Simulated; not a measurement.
# NGeCa3, r2SCAN: a self-consistent calculation at fixed positions

Program: an electronic-structure code (development build), plane waves with its own PAW datasets. The cell is disordered. It was generated, and needn't be a real material.

## Input

Lengths are in Å, energies in eV and positions fractional. Keys for the starting density, mixing and convergence are left out.

```yaml
crystal:
  lattice:
    - [5.194556, -0.608116, 0.726371]
    - [0.19436, 4.551628, -0.138185]
    - [1.161903, 0.981118, 4.916111]
  atoms:
    - { symbol: "N", position: [0.70683, 0.229285, 0.541439] }
    - { symbol: Ge, position: [0.001633, 0.563392, 0.196229] }
    - { symbol: Ca, position: [0.940399, 0.111841, 0.8981] }
    - { symbol: Ca, position: [0.365693, 0.177957, 0.294738] }
    - { symbol: Ca, position: [0.517121, 0.676205, 0.731325] }
kpoints:
  mp_grid: { grid: [4, 4, 4], shift: [0.0, 0.5, 0.5] }
magnetization:
  spin_polarized: false
scf:
  occupations: { method: fermi_dirac }
  lower_state_search: "off"
hamiltonian:
  pseudopotentials: { kind: paw }
  xc: r2scan
basis:
  ecutwfc: 500
```

## Result

- Free energy: -10153.4642 eV per cell, -2030.6928 eV per atom (its zero depends on the PAW datasets)
- Energy extrapolated to zero smearing: -10153.4282 eV per cell
- Valence electrons: 49
- k-points at the start of the run: 32
- Spin: not polarised

Electrons near each atom are the smooth valence density's integral over a sphere (radii in Å: N 1.02, Ge 1.40, Ca 1.40). The spheres may overlap, only waves up to 11 Å⁻¹ are summed, and the values aren't ionic charges.

| Atom | Electrons |
|---|---|
| N 1 | 4.64 |
| Ge 2 | 13.01 |
| Ca 3 | 8.54 |
| Ca 4 | 8.50 |
| Ca 5 | 8.49 |

Long-wave Fourier components of the smooth valence density, as its integral over the cell times exp(-iG·r), in electrons:

| h k l | d, Å | Re | Im |
|---|---|---|---|
| 1 0 0 | 4.929 | 5.33 | 2.09 |
| 0 0 1 | 4.747 | 2.80 | -5.36 |
| 0 1 0 | 4.444 | -4.74 | -4.43 |
| 1 0 1 | 4.244 | 3.81 | -10.4 |
| 0 1 1 | 3.647 | -4.18 | 9.60 |
| 1 -1 0 | 3.566 | -4.83 | 0.54 |
| 1 1 1 | 3.170 | 10.9 | 18.8 |
| 1 1 0 | 3.087 | -3.85 | -0.10 |
| 1 -1 1 | 2.977 | -14.2 | 14.0 |
| 0 1 -1 | 2.951 | 2.49 | -3.72 |
| 1 0 -1 | 2.942 | 16.9 | 7.52 |
| 1 -1 -1 | 2.740 | 16.1 | -5.51 |
| 2 0 1 | 2.591 | 11.7 | 1.53 |
| 1 0 2 | 2.511 | 2.97 | 4.07 |

This state isn't known to be the ground state.
